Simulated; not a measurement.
# TiFe, a composed functional: a self-consistent calculation at fixed positions

Program: an electronic-structure code (development build), plane waves with its own PAW datasets. The cell is a known structure type with other elements put in, at an estimated volume. It was generated, and needn't be a real material.

## Input

Lengths are in Å, energies in eV and positions fractional. Keys for the starting density, mixing and convergence are left out.

```yaml
crystal:
  lattice:
    - [2.969603, 0.0, 0.0]
    - [0.0, 2.969603, 0.0]
    - [0.0, 0.0, 2.969603]
  atoms:
    - { symbol: Ti, position: [0.5, 0.5, 0.5], spin: 1.0 }
    - { symbol: Fe, position: [0.0, 0.0, 0.0], spin: -4.0 }
kpoints:
  mp_grid: { grid: [6, 6, 6], shift: [0, 0, 0] }
magnetization:
  spin_polarized: true
scf:
  occupations: { method: fermi_dirac, width: 0.101 }
hamiltonian:
  pseudopotentials: { kind: paw }
  xc:
    exchange: hjs_pbesol
    correlation: pbesol
    exx: { coeff: 0.229, omega: 0.297 }
basis:
  ecutwfc: 420
```

## Result

- Free energy: -6936.3281 eV per cell, -3468.1641 eV per atom (its zero depends on the PAW datasets)
- Energy extrapolated to zero smearing: -6936.3134 eV per cell
- Valence electrons: 28
- k-points at the start of the run: 20
- Spin: collinear
- Total spin moment of the cell: about -0.8 μB

Electrons near each atom are the smooth valence density's integral over a sphere (radii in Å: Ti 1.40, Fe 1.40). The spheres may overlap, only waves up to 11 Å⁻¹ are summed, and the values aren't ionic charges. The spin moments are the program's own, from other spheres that don't overlap.

| Atom | Electrons | Spin moment, μB |
|---|---|---|
| Ti 1 | 11.25 | 1.07 |
| Fe 2 | 15.99 | -2.45 |

Long-wave Fourier components of the smooth valence density, as its integral over the cell times exp(-iG·r), in electrons:

| h k l | d, Å | Re | Im |
|---|---|---|---|
| 0 0 1 | 2.970 | 4.17 | 0.00 |
| 0 1 0 | 2.970 | 4.17 | 0.00 |
| 1 0 0 | 2.970 | 4.17 | 0.00 |
| 0 1 1 | 2.100 | 13.8 | 0.00 |
| 0 1 -1 | 2.100 | 13.8 | 0.00 |
| 1 0 1 | 2.100 | 13.8 | 0.00 |
| 1 0 -1 | 2.100 | 13.8 | 0.00 |
| 1 1 0 | 2.100 | 13.8 | 0.00 |
| 1 -1 0 | 2.100 | 13.8 | 0.00 |
| 1 1 1 | 1.714 | 3.20 | 0.00 |
| 1 1 -1 | 1.714 | 3.20 | 0.00 |
| 1 -1 1 | 1.714 | 3.20 | 0.00 |
| 1 -1 -1 | 1.714 | 3.20 | 0.00 |
| 0 0 2 | 1.485 | 8.71 | 0.00 |

This state isn't known to be the ground state.
